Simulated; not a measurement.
# SrHgSe3, CAM-B3LYP: a self-consistent calculation at fixed positions

Program: an electronic-structure code (development build), plane waves with its own PAW datasets. The cell is a known structure type with other elements put in, at an estimated volume. It was generated, and needn't be a real material.

## Input

Lengths are in Å, energies in eV and positions fractional. Keys for the starting density, mixing and convergence are left out.

```yaml
crystal:
  lattice:
    - [5.001663, 0.0, 0.0]
    - [0.0, 5.001663, 0.0]
    - [0.0, 0.0, 5.001663]
  atoms:
    - { symbol: Sr, position: [0.0, 0.0, 0.0] }
    - { symbol: Hg, position: [0.5, 0.5, 0.5] }
    - { symbol: Se, position: [0.0, 0.5, 0.5] }
    - { symbol: Se, position: [0.5, 0.0, 0.5] }
    - { symbol: Se, position: [0.5, 0.5, 0.0] }
kpoints:
  mp_grid: { grid: [2, 2, 2], shift: [0, 0, 0] }
magnetization:
  spin_polarized: false
scf:
  occupations: { method: fermi_dirac }
hamiltonian:
  pseudopotentials: { kind: paw }
  xc: cam_b3lyp
basis:
  ecutwfc: 420
```

## Result

The hybrid ran on the mesh above. Its free energy and density were then corrected to a 4×4×4 mesh, by adding the change that a BLYP run showed between the two meshes.

- Free energy: -33852.5649 eV per cell, -6770.5130 eV per atom (its zero depends on the PAW datasets)
- Valence electrons: 78
- k-points at the start of the run: 4
- Spin: not polarised

Electrons near each atom are the smooth valence density's integral over a sphere (radii in Å: Sr 1.40, Hg 1.40, Se 1.40). The spheres may overlap, only waves up to 11 Å⁻¹ are summed, and the values aren't ionic charges.

| Atom | Electrons |
|---|---|
| Sr 1 | 7.91 |
| Hg 2 | 18.97 |
| Se 3 | 15.15 |
| Se 4 | 15.15 |
| Se 5 | 15.15 |

Long-wave Fourier components of the smooth valence density, as its integral over the cell times exp(-iG·r), in electrons:

| h k l | d, Å | Re | Im |
|---|---|---|---|
| 0 0 1 | 5.002 | -23.2 | 0.00 |
| 0 1 0 | 5.002 | -23.2 | 0.00 |
| 1 0 0 | 5.002 | -23.2 | 0.00 |
| 0 1 1 | 3.537 | 7.28 | 0.00 |
| 0 1 -1 | 3.537 | 7.28 | 0.00 |
| 1 0 1 | 3.537 | 7.28 | 0.00 |
| 1 0 -1 | 3.537 | 7.28 | 0.00 |
| 1 1 0 | 3.537 | 7.28 | 0.00 |
| 1 -1 0 | 3.537 | 7.28 | 0.00 |
| 1 1 1 | 2.888 | 24.2 | 0.00 |
| 1 1 -1 | 2.888 | 24.2 | 0.00 |
| 1 -1 1 | 2.888 | 24.2 | 0.00 |
| 1 -1 -1 | 2.888 | 24.2 | 0.00 |
| 0 0 2 | 2.501 | 42.7 | 0.00 |

This state isn't known to be the ground state.
